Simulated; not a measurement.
# Pt9Ce2, r2SCAN: a self-consistent calculation at fixed positions

Program: an electronic-structure code (development build), plane waves with its own PAW datasets. The cell is a crystal's, with a point defect. It was generated, and needn't be a real material.

## Input

Lengths are in Å, energies in eV and positions fractional. Keys for the starting density, mixing and convergence are left out.

```yaml
crystal:
  lattice:
    - [5.430427, -0.016393, -0.005631]
    - [-2.72941, 4.719642, -0.01085]
    - [-0.009192, -0.02576, 8.869603]
  atoms:
    - { symbol: Pt, position: [0.472792, 0.00824, 0.24752] }
    - { symbol: Pt, position: [0.494047, 0.475098, 0.25364] }
    - { symbol: Pt, position: [0.511031, 0.516736, 0.755777] }
    - { symbol: Pt, position: [0.987991, 0.508241, 0.255163] }
    - { symbol: Pt, position: [0.964455, 0.46729, 0.731868] }
    - { symbol: Ce, position: [0.955411, 0.987752, 0.99136] }
    - { symbol: Ce, position: [0.997452, 0.994625, 0.501192] }
    - { symbol: Pt, position: [0.314433, 0.642965, 0.009031] }
    - { symbol: Pt, position: [0.348445, 0.711937, 0.490406] }
    - { symbol: Pt, position: [0.67594, 0.319433, 0.982947] }
    - { symbol: Pt, position: [0.662544, 0.300051, 0.487358] }
kpoints:
  mp_grid: { grid: [4, 4, 2], shift: [0.0, 0.0, 0.0] }
magnetization:
  spin_polarized: false
scf:
  occupations: { method: fermi_dirac }
  lower_state_search: standard
hamiltonian:
  pseudopotentials: { kind: paw }
  xc: r2scan
basis:
  ecutwfc: 500
```

## Result

- Free energy: -126016.6169 eV per cell, -11456.0561 eV per atom (its zero depends on the PAW datasets)
- Energy extrapolated to zero smearing: -126016.3680 eV per cell
- Valence electrons: 186
- k-points at the start of the run: 20
- Spin: not polarised

Electrons near each atom are the smooth valence density's integral over a sphere (radii in Å: Pt 1.40, Ce 1.40). The spheres may overlap, only waves up to 11 Å⁻¹ are summed, and the values aren't ionic charges.

| Atom | Electrons |
|---|---|
| Pt 1 | 17.23 |
| Pt 2 | 17.14 |
| Pt 3 | 16.94 |
| Pt 4 | 17.14 |
| Pt 5 | 16.99 |
| Ce 6 | 9.18 |
| Ce 7 | 9.17 |
| Pt 8 | 17.00 |
| Pt 9 | 17.04 |
| Pt 10 | 17.02 |
| Pt 11 | 17.18 |

Long-wave Fourier components of the smooth valence density, as its integral over the cell times exp(-iG·r), in electrons:

| h k l | d, Å | Re | Im |
|---|---|---|---|
| 0 0 1 | 8.870 | -2.03 | -17.8 |
| 1 -1 0 | 4.717 | -33.8 | -3.68 |
| 0 1 0 | 4.711 | -50.7 | -4.31 |
| 1 0 0 | 4.693 | -27.9 | 4.75 |
| 0 0 2 | 4.435 | 0.40 | 4.99 |
| 0 1 -1 | 4.171 | -5.75 | 11.3 |
| 1 -1 1 | 4.167 | -0.40 | 17.4 |
| 1 -1 -1 | 4.163 | 9.82 | -11.4 |
| 1 0 -1 | 4.156 | 8.58 | -13.6 |
| 0 1 1 | 4.151 | -3.99 | -13.8 |
| 1 0 1 | 4.140 | -6.75 | 14.6 |
| 0 1 -2 | 3.239 | 22.8 | 3.05 |
| 1 -1 2 | 3.233 | -3.08 | 8.49 |
| 1 0 -2 | 3.231 | 3.25 | 4.39 |

This state isn't known to be the ground state.
